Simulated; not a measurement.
# S8Re4, a composed functional: a self-consistent calculation at fixed positions

Program: an electronic-structure code (development build), plane waves with its own PAW datasets. The cell is a known structure type with other elements put in, at an estimated volume. It was generated, and needn't be a real material.

## Input

Lengths are in Å, energies in eV and positions fractional. Keys for the starting density, mixing and convergence are left out.

```yaml
crystal:
  lattice:
    - [6.371804, 0.0, 0.0]
    - [-1.612169, 6.046233, 0.0]
    - [-0.202136, -3.240289, 5.474294]
  atoms:
    - { symbol: S, position: [0.7089, 0.4893, 0.1221] }
    - { symbol: S, position: [0.2911, 0.5107, 0.8779] }
    - { symbol: S, position: [0.2228, 0.4875, 0.36] }
    - { symbol: S, position: [0.7772, 0.5125, 0.64] }
    - { symbol: Re, position: [0.4937, 0.3038, 0.302] }
    - { symbol: Re, position: [0.5063, 0.6962, 0.698] }
    - { symbol: S, position: [0.222, 0.983, 0.362] }
    - { symbol: S, position: [0.778, 0.017, 0.638] }
    - { symbol: Re, position: [0.4943, 0.7474, 0.3027] }
    - { symbol: Re, position: [0.5057, 0.2526, 0.6973] }
    - { symbol: S, position: [0.7089, 0.9893, 0.1221] }
    - { symbol: S, position: [0.2911, 0.0107, 0.8779] }
kpoints:
  mp_grid: { grid: [3, 4, 4], shift: [0.0, 0.0, 0.5] }
magnetization:
  spin_polarized: false
scf:
  occupations: { method: fermi_dirac, width: 0.0644 }
  lower_state_search: "off"
hamiltonian:
  pseudopotentials: { kind: paw }
  xc: { exchange: { slater: 0.11, pbe: 0.89 }, correlation: pbe }
basis:
  ecutwfc: 420
```

## Result

- Free energy: -50498.0521 eV per cell, -4208.1710 eV per atom (its zero depends on the PAW datasets)
- Energy extrapolated to zero smearing: -50498.0520 eV per cell
- Valence electrons: 108
- k-points at the start of the run: 24
- Spin: not polarised

Electrons near each atom are the smooth valence density's integral over a sphere (radii in Å: S 1.32, Re 1.40). The spheres may overlap, only waves up to 11 Å⁻¹ are summed, and the values aren't ionic charges.

| Atom | Electrons |
|---|---|
| S 1 | 5.69 |
| S 2 | 5.69 |
| S 3 | 5.79 |
| S 4 | 5.79 |
| Re 5 | 14.28 |
| Re 6 | 14.28 |
| S 7 | 5.46 |
| S 8 | 5.46 |
| Re 9 | 14.18 |
| Re 10 | 14.18 |
| S 11 | 5.42 |
| S 12 | 5.42 |

Long-wave Fourier components of the smooth valence density, as its integral over the cell times exp(-iG·r), in electrons:

| h k l | d, Å | Re | Im |
|---|---|---|---|
| 1 0 0 | 6.051 | -52.3 | 0.00 |
| 0 0 1 | 5.474 | -14.4 | 0.00 |
| 0 1 -1 | 5.381 | 1.26 | 0.00 |
| 0 1 0 | 5.203 | -8.35 | 0.00 |
| 1 -1 0 | 4.744 | 7.95 | 0.00 |
| 1 0 -1 | 4.494 | 12.5 | 0.00 |
| 1 -1 1 | 4.336 | -0.87 | 0.00 |
| 1 1 -1 | 3.766 | -1.76 | 0.00 |
| 1 0 1 | 3.731 | 6.48 | 0.00 |
| 1 1 0 | 3.449 | 6.79 | 0.00 |
| 0 1 -2 | 3.180 | 5.85 | 0.00 |
| 1 -1 -1 | 3.125 | -3.10 | 0.00 |
| 0 1 1 | 3.070 | 2.98 | 0.00 |
| 2 -1 0 | 3.064 | -5.98 | 0.00 |

This state isn't known to be the ground state.
